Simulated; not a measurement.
# Ge2Br6Rb2, a composed functional: a self-consistent calculation at fixed positions

Program: an electronic-structure code (development build), plane waves with its own PAW datasets. The cell is a known structure type with other elements put in, at an estimated volume. It was generated, and needn't be a real material.

## Input

Lengths are in Å, energies in eV and positions fractional. Keys for the starting density, mixing and convergence are left out.

```yaml
crystal:
  lattice:
    - [8.200038, 0.0, 0.0]
    - [0.0, 7.125246, 0.0]
    - [-1.675064, 0.0, 5.71347]
  atoms:
    - { symbol: Ge, position: [0.1205, 0.25, 0.0738] }
    - { symbol: Ge, position: [0.8795, 0.75, 0.9262] }
    - { symbol: Br, position: [0.1256, 0.25, 0.6761] }
    - { symbol: Br, position: [0.8744, 0.75, 0.3239] }
    - { symbol: Br, position: [0.3233, 0.0062, 0.1878] }
    - { symbol: Br, position: [0.6767, 0.5062, 0.8122] }
    - { symbol: Br, position: [0.6767, 0.9938, 0.8122] }
    - { symbol: Br, position: [0.3233, 0.4938, 0.1878] }
    - { symbol: Rb, position: [0.7057, 0.25, 0.3257] }
    - { symbol: Rb, position: [0.2943, 0.75, 0.6743] }
kpoints:
  mp_grid: { grid: [1, 2, 2], shift: [0, 0, 0] }
magnetization:
  spin_polarized: false
scf:
  occupations: { method: cold, width: 0.0101 }
hamiltonian:
  pseudopotentials: { kind: paw }
  xc: { exchange: pbesol, correlation: pbesol, exx: { coeff: 0.306 } }
basis:
  ecutwfc: 420
```

## Result

The hybrid ran on the mesh above. Its free energy and density were then corrected to a 3×3×3 mesh, by adding the change that a PBEsol run showed between the two meshes.

- Free energy: -31553.4501 eV per cell, -3155.3450 eV per atom (its zero depends on the PAW datasets)
- Valence electrons: 88
- k-points at the start of the run: 4
- Spin: not polarised

Electrons near each atom are the smooth valence density's integral over a sphere (radii in Å: Ge 1.40, Br 1.40, Rb 1.40). The spheres may overlap, only waves up to 11 Å⁻¹ are summed, and the values aren't ionic charges.

| Atom | Electrons |
|---|---|
| Ge 1 | 12.87 |
| Ge 2 | 12.87 |
| Br 3 | 6.13 |
| Br 4 | 6.13 |
| Br 5 | 6.16 |
| Br 6 | 6.16 |
| Br 7 | 6.16 |
| Br 8 | 6.16 |
| Rb 9 | 7.45 |
| Rb 10 | 7.45 |

Long-wave Fourier components of the smooth valence density, as its integral over the cell times exp(-iG·r), in electrons:

| h k l | d, Å | Re | Im |
|---|---|---|---|
| 1 0 0 | 7.869 | 12.4 | 0.00 |
| 0 0 1 | 5.713 | 19.0 | 0.00 |
| 1 0 -1 | 5.402 | 17.2 | 0.00 |
| 1 1 0 | 5.282 | -11.9 | 0.00 |
| 1 -1 0 | 5.282 | 11.9 | 0.00 |
| 0 1 1 | 4.457 | -13.2 | 0.00 |
| 0 1 -1 | 4.457 | 13.2 | 0.00 |
| 1 1 -1 | 4.305 | -17.9 | 0.00 |
| 1 -1 -1 | 4.305 | 17.9 | 0.00 |
| 1 0 1 | 4.106 | 4.02 | 0.00 |
| 2 0 0 | 3.934 | -18.2 | 0.00 |
| 2 0 -1 | 3.774 | -2.85 | 0.00 |
| 0 2 0 | 3.563 | -23.4 | 0.00 |
| 1 1 1 | 3.558 | -14.3 | 0.00 |

This state isn't known to be the ground state.
